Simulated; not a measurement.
# Cd4As4Na4, r2SCAN: a self-consistent calculation at fixed positions

Program: an electronic-structure code (development build), plane waves with its own PAW datasets. The cell is disordered. It was generated, and needn't be a real material.

## Input

Lengths are in Å, energies in eV and positions fractional. Keys for the starting density, mixing and convergence are left out.

```yaml
crystal:
  lattice:
    - [6.933236, 0.049357, 1.413945]
    - [0.960369, 6.645294, -0.485715]
    - [-0.046354, 1.233792, 5.908464]
  atoms:
    - { symbol: Cd, position: [0.375469, 0.318755, 0.045272] }
    - { symbol: Cd, position: [0.813565, 0.490675, 0.012927] }
    - { symbol: Cd, position: [0.443884, 0.680089, 0.205793] }
    - { symbol: Cd, position: [0.263126, 0.511402, 0.634925] }
    - { symbol: As, position: [0.067069, 0.568473, 0.279449] }
    - { symbol: As, position: [0.958434, 0.79917, 0.622215] }
    - { symbol: As, position: [0.408899, 0.964949, 0.864978] }
    - { symbol: As, position: [0.858411, 0.860174, 0.092231] }
    - { symbol: Na, position: [0.69372, 0.535913, 0.556844] }
    - { symbol: Na, position: [0.546994, 0.036877, 0.397442] }
    - { symbol: Na, position: [0.007269, 0.151591, 0.290091] }
    - { symbol: Na, position: [0.045491, 0.152376, 0.777521] }
kpoints:
  mp_grid: { grid: [3, 3, 3], shift: [0.5, 0.5, 0.5] }
magnetization:
  spin_polarized: false
scf:
  occupations: { method: cold, width: 0.0282 }
  lower_state_search: "off"
hamiltonian:
  pseudopotentials: { kind: paw }
  xc: r2scan
basis:
  ecutwfc: 500
```

## Result

- Free energy: -58484.9899 eV per cell, -4873.7492 eV per atom (its zero depends on the PAW datasets)
- Energy extrapolated to zero smearing: -58484.9893 eV per cell
- Valence electrons: 176
- k-points at the start of the run: 14
- Spin: not polarised

Electrons near each atom are the smooth valence density's integral over a sphere (radii in Å: Cd 1.40, As 1.40, Na 1.40). The spheres may overlap, only waves up to 11 Å⁻¹ are summed, and the values aren't ionic charges.

| Atom | Electrons |
|---|---|
| Cd 1 | 18.75 |
| Cd 2 | 18.80 |
| Cd 3 | 18.81 |
| Cd 4 | 18.79 |
| As 5 | 14.13 |
| As 6 | 13.96 |
| As 7 | 13.93 |
| As 8 | 13.99 |
| Na 9 | 8.34 |
| Na 10 | 8.30 |
| Na 11 | 8.36 |
| Na 12 | 8.39 |

Long-wave Fourier components of the smooth valence density, as the integral over the cell of the density times exp(-iG·r), in electrons:

| h k l | d, Å | Re | Im |
|---|---|---|---|
| 1 0 0 | 6.905 | 3.73 | -12.0 |
| 0 1 0 | 6.634 | -28.3 | 19.1 |
| 0 0 1 | 5.892 | 21.4 | -13.1 |
| 1 1 0 | 5.072 | -15.2 | 13.0 |
| 1 0 1 | 4.929 | -3.13 | 12.2 |
| 0 1 1 | 4.662 | 8.42 | -2.41 |
| 1 -1 0 | 4.540 | 12.1 | 2.49 |
| 1 1 1 | 4.322 | -12.7 | -17.8 |
| 0 1 -1 | 4.187 | -6.84 | -20.2 |
| 1 0 -1 | 4.138 | -19.5 | 1.61 |
| 1 -1 1 | 3.670 | 22.7 | -12.0 |
| 1 -1 -1 | 3.526 | -4.60 | -18.6 |
| 1 1 -1 | 3.496 | -10.3 | -13.4 |
| 2 0 0 | 3.453 | 18.9 | 42.1 |

This state isn't known to be the ground state.
